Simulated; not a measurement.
# Mn2, PBE: a self-consistent calculation at fixed positions

Program: an electronic-structure code (development build), plane waves with its own PAW datasets. The cell is a known structure type with other elements put in, at an estimated volume. It was generated, and needn't be a real material.

## Input

Lengths are in Å, energies in eV and positions fractional. Keys for the starting density, mixing and convergence are left out.

```yaml
crystal:
  lattice:
    - [2.70259909, 0.0, 0.0]
    - [0.0, 2.70259909, 0.0]
    - [0.0, 0.0, 3.82205228]
  atoms:
    - { symbol: Mn, position: [0.0, 0.0, 0.0], spin: 3.46, spin_axis: [0.34464, -0.84372, -0.41154] }
    - { symbol: Mn, position: [0.5, 0.5, 0.5], spin: 3.46, spin_axis: [-0.72161, -0.45344, 0.52314] }
kpoints:
  mp_grid: { grid: [7, 7, 5], shift: [0.5, 0.5, 0.5] }
magnetization:
  noncollinear: true
  spin_orbit: false
scf:
  occupations: { method: fermi_dirac }
hamiltonian:
  pseudopotentials: { kind: paw }
  xc: pbe
basis:
  ecutwfc: 420
```

## Result

The moments were held by a constraint that the input above leaves out: spin_locking {"lock_directions": true}.

- Free energy: -7797.0243 eV per cell, -3898.5122 eV per atom (its zero depends on the PAW datasets)
- Energy extrapolated to zero smearing: -7796.9732 eV per cell
- Valence electrons: 30
- k-points at the start of the run: 30
- Spin: spinor wavefunctions
- Total spin moment of the cell: about (-1.0, -3.6, 0.3) μB

Electrons near each atom are the smooth valence density's integral over a sphere (radii in Å: Mn 1.40). The spheres may overlap, only waves up to 11 Å⁻¹ are summed, and the values aren't ionic charges. The spin moments are the program's own, under a smooth weight round each atom that overlaps its neighbours', so an atom can show some of a neighbour's spin and they needn't add up to the total.

| Atom | Electrons | Spin moment (x, y, z), μB |
|---|---|---|
| Mn 1 | 14.47 | 0.85, -2.17, -1.03 |
| Mn 2 | 14.47 | -1.83, -1.19, 1.32 |

Long-wave Fourier components of the smooth valence density, as its integral over the cell times exp(-iG·r), in electrons:

| h k l | d, Å | Re | Im |
|---|---|---|---|
| 0 1 1 | 2.207 | 16.4 | 0.00 |
| 0 1 -1 | 2.207 | 16.4 | 0.00 |
| 1 0 1 | 2.207 | 16.4 | 0.00 |
| 1 0 -1 | 2.207 | 16.4 | 0.00 |
| 1 1 0 | 1.911 | 14.2 | 0.00 |
| 1 -1 0 | 1.911 | 14.2 | 0.00 |
| 0 0 2 | 1.911 | 14.2 | 0.00 |
| 0 2 0 | 1.351 | 8.74 | 0.00 |
| 2 0 0 | 1.351 | 8.74 | 0.00 |
| 1 1 2 | 1.351 | 8.78 | 0.00 |
| 1 1 -2 | 1.351 | 8.78 | 0.00 |
| 1 -1 2 | 1.351 | 8.78 | 0.00 |
| 1 -1 -2 | 1.351 | 8.78 | 0.00 |
| 1 2 1 | 1.152 | 6.15 | 0.00 |
